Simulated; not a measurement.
# La2Al2Pt6, LDA: a self-consistent calculation at fixed positions

Program: an electronic-structure code (development build), plane waves with its own PAW datasets. The cell is a known structure type with other elements put in, then strained and with its atoms displaced. It was generated, and needn't be a real material.

## Input

Lengths are in Å, energies in eV and positions fractional. Keys for the starting density, mixing and convergence are left out.

```yaml
crystal:
  lattice:
    - [3.015106, 1.697705, 4.908545]
    - [-2.893165, 1.683713, 4.838591]
    - [0.048853, -3.329613, 4.855192]
  atoms:
    - { symbol: La, position: [0.24824, 0.251183, 0.251562] }
    - { symbol: La, position: [0.745019, 0.748216, 0.757864] }
    - { symbol: Al, position: [0.998486, 0.995615, 0.00388] }
    - { symbol: Al, position: [0.493662, 0.507895, 0.50293] }
    - { symbol: Pt, position: [0.781626, 0.723188, 0.243819] }
    - { symbol: Pt, position: [0.257724, 0.780717, 0.719861] }
    - { symbol: Pt, position: [0.724044, 0.24293, 0.784895] }
    - { symbol: Pt, position: [0.223747, 0.278123, 0.751182] }
    - { symbol: Pt, position: [0.757664, 0.219237, 0.28193] }
    - { symbol: Pt, position: [0.277011, 0.755036, 0.228212] }
kpoints:
  mp_grid: { grid: [4, 4, 4], shift: [0.5, 0.5, 0.0] }
magnetization:
  spin_polarized: false
scf:
  occupations: { method: fermi_dirac, width: 0.028 }
  lower_state_search: "off"
hamiltonian:
  pseudopotentials: { kind: paw }
  xc: lda
basis:
  ecutwfc: 420
```

## Result

- Free energy: -86643.0982 eV per cell, -8664.3098 eV per atom (its zero depends on the PAW datasets)
- Energy extrapolated to zero smearing: -86643.0940 eV per cell
- Valence electrons: 136
- k-points at the start of the run: 32
- Spin: not polarised

Electrons near each atom are the smooth valence density's integral over a sphere (radii in Å: La 1.40, Al 1.40, Pt 1.40). The spheres may overlap, only waves up to 11 Å⁻¹ are summed, and the values aren't ionic charges.

| Atom | Electrons |
|---|---|
| La 1 | 8.62 |
| La 2 | 8.61 |
| Al 3 | 6.27 |
| Al 4 | 6.16 |
| Pt 5 | 17.69 |
| Pt 6 | 17.72 |
| Pt 7 | 17.65 |
| Pt 8 | 17.65 |
| Pt 9 | 17.66 |
| Pt 10 | 17.68 |

Long-wave Fourier components of the smooth valence density, as its integral over the cell times exp(-iG·r), in electrons:

| h k l | d, Å | Re | Im |
|---|---|---|---|
| 1 1 1 | 4.866 | -1.24 | 0.11 |
| 1 0 0 | 4.852 | 0.29 | -0.13 |
| 0 1 0 | 4.774 | 1.57 | 0.16 |
| 0 0 1 | 4.737 | 0.47 | -0.19 |
| 1 0 1 | 4.203 | 16.7 | -0.14 |
| 1 1 0 | 4.150 | 16.4 | -0.89 |
| 0 1 1 | 4.135 | 16.7 | -0.23 |
| 2 1 1 | 3.002 | -11.9 | -0.69 |
| 1 -1 0 | 2.954 | -13.2 | 1.20 |
| 1 1 2 | 2.942 | -11.8 | 2.84 |
| 1 2 1 | 2.941 | -11.7 | 0.60 |
| 1 0 -1 | 2.918 | -12.9 | 2.80 |
| 0 1 -1 | 2.906 | -13.3 | -0.20 |
| 2 0 1 | 2.552 | 12.5 | -0.63 |

This state isn't known to be the ground state.
